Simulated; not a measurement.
# Si6Ir6Nd3, a composed functional: a self-consistent calculation at fixed positions

Program: an electronic-structure code (development build), plane waves with its own PAW datasets. The cell is a slab in vacuum. It was generated, and needn't be a real material.

## Input

Lengths are in Å, energies in eV and positions fractional. Keys for the starting density, mixing and convergence are left out.

```yaml
crystal:
  lattice:
    - [4.202262, 0.0, 0.0]
    - [-2.210879, 5.652227, 0.0]
    - [0.0, 0.0, 22.97516]
  atoms:
    - { symbol: Si, position: [0.67185, 0.333866, 0.0334] }
    - { symbol: Si, position: [0.799664, 0.608151, 0.210667] }
    - { symbol: Si, position: [0.990268, 0.853405, 0.370656] }
    - { symbol: Si, position: [0.447264, 0.898278, 0.082898] }
    - { symbol: Si, position: [0.544769, 0.109096, 0.248675] }
    - { symbol: Si, position: [0.729753, 0.361193, 0.425006] }
    - { symbol: Ir, position: [0.780129, 0.676265, 0.111702] }
    - { symbol: Ir, position: [0.004806, 0.911126, 0.269922] }
    - { symbol: Ir, position: [0.067337, 0.166125, 0.444537] }
    - { symbol: Ir, position: [0.335203, 0.601158, 0.023032] }
    - { symbol: Ir, position: [0.404253, 0.81349, 0.190361] }
    - { symbol: Ir, position: [0.523741, 0.061135, 0.357586] }
    - { symbol: Nd, position: [0.012983, 0.188991, 0.162282] }
    - { symbol: Nd, position: [0.265117, 0.509842, 0.324262] }
    - { symbol: Nd, position: [0.36075, 0.735808, 0.490198] }
kpoints:
  mp_grid: { grid: [5, 3, 1], shift: [0.5, 0.0, 0.0] }
magnetization:
  spin_polarized: false
scf:
  occupations: { method: fermi_dirac }
  lower_state_search: "off"
hamiltonian:
  pseudopotentials: { kind: paw }
  xc: { exchange: b88, correlation: pbe }
basis:
  ecutwfc: 420
```

## Result

- Free energy: -97752.0979 eV per cell, -6516.8065 eV per atom (its zero depends on the PAW datasets)
- Energy extrapolated to zero smearing: -97751.0698 eV per cell
- Valence electrons: 168
- k-points at the start of the run: 8
- Spin: not polarised

Electrons near each atom are the smooth valence density's integral over a sphere (radii in Å: Si 1.40, Ir 1.40, Nd 1.40). The spheres may overlap, only waves up to 11 Å⁻¹ are summed, and the values aren't ionic charges.

| Atom | Electrons |
|---|---|
| Si 1 | 3.07 |
| Si 2 | 4.13 |
| Si 3 | 4.07 |
| Si 4 | 3.91 |
| Si 5 | 4.36 |
| Si 6 | 3.83 |
| Ir 7 | 16.10 |
| Ir 8 | 16.48 |
| Ir 9 | 16.02 |
| Ir 10 | 15.94 |
| Ir 11 | 16.42 |
| Ir 12 | 16.26 |
| Nd 13 | 11.62 |
| Nd 14 | 11.49 |
| Nd 15 | 11.44 |

Long-wave Fourier components of the smooth valence density, as the integral over the cell of the density times exp(-iG·r), in electrons:

| h k l | d, Å | Re | Im |
|---|---|---|---|
| 0 0 1 | 22.975 | -3.42 | -105 |
| 0 0 2 | 11.488 | -0.84 | -0.60 |
| 0 0 3 | 7.658 | -5.77 | -25.3 |
| 0 0 4 | 5.744 | 3.86 | 4.55 |
| 0 1 0 | 5.652 | 13.6 | 25.0 |
| 0 1 1 | 5.489 | -7.88 | 1.81 |
| 0 1 -1 | 5.489 | -37.2 | 40.5 |
| 0 1 2 | 5.072 | 2.18 | 10.6 |
| 0 1 -2 | 5.072 | -47.2 | -16.8 |
| 0 0 5 | 4.595 | -0.34 | -4.60 |
| 0 1 3 | 4.548 | -19.5 | 2.70 |
| 0 1 -3 | 4.548 | -1.04 | -16.0 |
| 0 1 4 | 4.029 | 8.93 | 30.5 |
| 0 1 -4 | 4.029 | -17.8 | -1.79 |

This state isn't known to be the ground state. Spin polarisation was switched off, and a magnetic state may lie much lower.
